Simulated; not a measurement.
# Pr2Ge3Zn6, PBE: a self-consistent calculation at fixed positions

Program: an electronic-structure code (development build), plane waves with its own PAW datasets. The cell is strained, with displaced atoms. It was generated, and needn't be a real material.

## Input

Lengths are in Å, energies in eV and positions fractional. Keys for the starting density, mixing and convergence are left out.

```yaml
crystal:
  lattice:
    - [7.58377, 0.025419, -0.008761]
    - [-3.769872, 6.631066, 0.109413]
    - [-0.004691, 0.064939, 4.046205]
  atoms:
    - { symbol: Pr, position: [0.332577, 0.661931, 0.989702] }
    - { symbol: Pr, position: [0.671361, 0.332912, 0.994419] }
    - { symbol: Ge, position: [0.389513, 0.006923, 0.490501] }
    - { symbol: Ge, position: [0.616831, 0.617588, 0.508514] }
    - { symbol: Ge, position: [0.002802, 0.384298, 0.50223] }
    - { symbol: Zn, position: [0.702368, 0.994815, 0.498758] }
    - { symbol: Zn, position: [0.288412, 0.280464, 0.515766] }
    - { symbol: Zn, position: [0.995576, 0.706106, 0.488155] }
    - { symbol: Zn, position: [0.191499, 0.004467, 0.990738] }
    - { symbol: Zn, position: [0.81395, 0.811867, 0.005999] }
    - { symbol: Zn, position: [0.994623, 0.1835, 0.001445] }
kpoints:
  mp_grid: { grid: [3, 3, 5], shift: [0.5, 0.0, 0.0] }
magnetization:
  spin_polarized: false
scf:
  occupations: { method: fermi_dirac }
  lower_state_search: "off"
hamiltonian:
  pseudopotentials: { kind: paw }
  xc: pbe
basis:
  ecutwfc: 420
```

## Result

- Free energy: -46671.6132 eV per cell, -4242.8739 eV per atom (its zero depends on the PAW datasets)
- Energy extrapolated to zero smearing: -46671.1379 eV per cell
- Valence electrons: 140
- k-points at the start of the run: 23
- Spin: not polarised

Electrons near each atom are the smooth valence density's integral over a sphere (radii in Å: Pr 1.40, Ge 1.40, Zn 1.40). The spheres may overlap, only waves up to 11 Å⁻¹ are summed, and the values aren't ionic charges.

| Atom | Electrons |
|---|---|
| Pr 1 | 10.43 |
| Pr 2 | 10.45 |
| Ge 3 | 13.19 |
| Ge 4 | 13.17 |
| Ge 5 | 13.17 |
| Zn 6 | 11.31 |
| Zn 7 | 11.33 |
| Zn 8 | 11.30 |
| Zn 9 | 11.49 |
| Zn 10 | 11.47 |
| Zn 11 | 11.47 |

Long-wave Fourier components of the smooth valence density, as the integral over the cell of the density times exp(-iG·r), in electrons:

| h k l | d, Å | Re | Im |
|---|---|---|---|
| 0 1 0 | 6.641 | 8.38 | -0.66 |
| 1 0 0 | 6.605 | 7.50 | 0.66 |
| 1 -1 0 | 6.567 | 7.95 | -0.27 |
| 0 0 1 | 4.045 | -17.8 | 1.16 |
| 1 1 0 | 3.835 | -14.9 | -13.4 |
| 1 -2 0 | 3.812 | -10.8 | -14.0 |
| 2 -1 0 | 3.792 | -12.2 | 12.7 |
| 0 1 1 | 3.504 | 10.9 | -1.25 |
| 1 -1 -1 | 3.472 | 10.6 | -1.03 |
| 1 0 1 | 3.470 | 11.7 | -1.01 |
| 1 0 -1 | 3.429 | 9.41 | 1.01 |
| 1 -1 1 | 3.417 | 9.20 | 1.96 |
| 0 1 -1 | 3.406 | 8.33 | 1.14 |
| 0 2 0 | 3.321 | -4.06 | -2.74 |

This state isn't known to be the ground state. Spin polarisation was switched off, and a magnetic state may lie much lower.
